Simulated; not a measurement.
# YbAg2, r2SCAN: a self-consistent calculation at fixed positions

Program: an electronic-structure code (development build), plane waves with its own PAW datasets. The cell is a known structure type with other elements put in, at an estimated volume. It was generated, and needn't be a real material.

## Input

Lengths are in Å, energies in eV and positions fractional. Keys for the starting density, mixing and convergence are left out.

```yaml
crystal:
  lattice:
    - [0.0, 3.614625, 0.0]
    - [3.614625, 0.0, 0.0]
    - [1.807313, 1.807313, -4.512862]
  atoms:
    - { symbol: Yb, position: [0.0, 0.0, 0.0] }
    - { symbol: Ag, position: [0.333, 0.333, 0.334] }
    - { symbol: Ag, position: [0.667, 0.667, 0.666] }
kpoints:
  mp_grid: { grid: [5, 5, 4], shift: [0.0, 0.0, 0.0] }
magnetization:
  spin_polarized: false
scf:
  occupations: { method: fermi_dirac, width: 0.02 }
  lower_state_search: standard
hamiltonian:
  pseudopotentials: { kind: paw }
  xc: r2scan
basis:
  ecutwfc: 500
```

## Result

- Free energy: -29014.4191 eV per cell, -9671.4730 eV per atom (its zero depends on the PAW datasets)
- Energy extrapolated to zero smearing: -29014.4161 eV per cell
- Valence electrons: 62
- k-points at the start of the run: 33
- Spin: not polarised

Electrons near each atom are the smooth valence density's integral over a sphere (radii in Å: Yb 1.40, Ag 1.40). The spheres may overlap, only waves up to 11 Å⁻¹ are summed, and the values aren't ionic charges.

| Atom | Electrons |
|---|---|
| Yb 1 | 22.14 |
| Ag 2 | 18.19 |
| Ag 3 | 18.19 |

Long-wave Fourier components of the smooth valence density, as the integral over the cell of the density times exp(-iG·r), in electrons:

| h k l | d, Å | Re | Im |
|---|---|---|---|
| 0 0 1 | 4.513 | 4.01 | 0.00 |
| 1 0 0 | 3.356 | 3.87 | 0.00 |
| 0 1 0 | 3.356 | 3.87 | 0.00 |
| 0 1 1 | 3.356 | 3.86 | 0.00 |
| 1 0 1 | 3.356 | 3.86 | 0.00 |
| 1 1 1 | 2.556 | 36.9 | 0.00 |
| 1 -1 0 | 2.556 | 36.9 | 0.00 |
| 0 1 2 | 2.312 | 33.6 | 0.00 |
| 0 1 -1 | 2.312 | 33.6 | 0.00 |
| 1 0 2 | 2.312 | 33.6 | 0.00 |
| 1 0 -1 | 2.312 | 33.6 | 0.00 |
| 0 0 2 | 2.256 | 3.80 | 0.00 |
| 1 1 0 | 2.224 | 3.71 | 0.00 |
| 1 1 2 | 2.224 | 3.71 | 0.00 |

This state isn't known to be the ground state.
